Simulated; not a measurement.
# Si2Mn2Tb, r2SCAN +U: a self-consistent calculation at fixed positions

Program: an electronic-structure code (development build), plane waves with its own PAW datasets. The cell is strained, with displaced atoms. It was generated, and needn't be a real material.

## Input

Lengths are in Å, energies in eV and positions fractional. Keys for the starting density, mixing and convergence are left out.

```yaml
crystal:
  lattice:
    - [0.087035, 4.029569, 0.022232]
    - [3.994458, 0.087035, 0.024377]
    - [2.008281, 2.028693, -5.265661]
  atoms:
    - { symbol: Si, position: [0.395865, 0.385165, 0.245431] }
    - { symbol: Si, position: [0.63441, 0.64598, 0.745561] }
    - { symbol: Mn, position: [0.780014, 0.208655, 0.484247] }
    - { symbol: Mn, position: [0.23296, 0.71537, 0.515882] }
    - { symbol: Tb, position: [0.995646, 0.989291, 0.010368] }
kpoints:
  mp_grid: { grid: [5, 5, 4], shift: [0.5, 0.0, 0.5] }
magnetization:
  spin_polarized: true
scf:
  occupations: { method: cold, width: 0.0104 }
hamiltonian:
  pseudopotentials: { kind: paw }
  xc: r2scan
  hubbard:
    projectors: all-electron-ortho-atomic
    sites: [{ species: Tb, l: f, u_eff: 6.25 }]
basis:
  ecutwfc: 500
```

## Result

- Free energy: -19045.3334 eV per cell, -3809.0667 eV per atom (its zero depends on the PAW datasets)
- Energy extrapolated to zero smearing: -19045.3334 eV per cell
- Valence electrons: 57
- k-points at the start of the run: 50
- Spin: collinear
- Total spin moment of the cell: about 6.2 μB

Electrons near each atom are the smooth valence density's integral over a sphere (radii in Å: Si 1.40, Mn 1.40, Tb 1.40). The spheres may overlap, only waves up to 11 Å⁻¹ are summed, and the values aren't ionic charges. The spin moments are the program's own, from other spheres that don't overlap.

| Atom | Electrons | Spin moment, μB |
|---|---|---|
| Si 1 | 3.69 | -0.01 |
| Si 2 | 3.76 | -0.02 |
| Mn 3 | 14.70 | 2.92 |
| Mn 4 | 14.67 | -3.00 |
| Tb 5 | 16.65 | 6.11 |

Eigenvalues of the Hubbard occupation matrices (spin up; spin down):

- Tb 5 4f: 1.00 1.00 1.00 1.00 1.00 1.00 1.00; 0.00 0.00 0.00 0.00 0.00 0.01 1.00

Long-wave Fourier components of the smooth valence density, as its integral over the cell times exp(-iG·r), in electrons:

| h k l | d, Å | Re | Im |
|---|---|---|---|
| 0 0 1 | 5.288 | -10.6 | -1.01 |
| 1 0 0 | 3.777 | 14.2 | 0.50 |
| 1 0 1 | 3.750 | 9.72 | -0.29 |
| 0 1 0 | 3.749 | 11.3 | 1.27 |
| 0 1 1 | 3.720 | 7.90 | -0.46 |
| 1 1 1 | 2.898 | -6.88 | -4.05 |
| 1 -1 0 | 2.775 | -6.34 | 4.99 |
| 1 0 -1 | 2.667 | 6.64 | 1.01 |
| 0 1 -1 | 2.658 | 12.8 | 1.53 |
| 0 0 2 | 2.644 | 27.3 | -1.45 |
| 1 0 2 | 2.639 | 10.3 | -1.06 |
| 0 1 2 | 2.627 | 15.2 | 0.25 |
| 1 1 0 | 2.559 | 28.0 | 4.62 |
| 1 1 2 | 2.524 | 27.8 | 3.30 |

A later search on this cell and these settings reached a lower state, so the state above isn't the ground state. An open f shell has many self-consistent states, and a run often ends in a higher one.
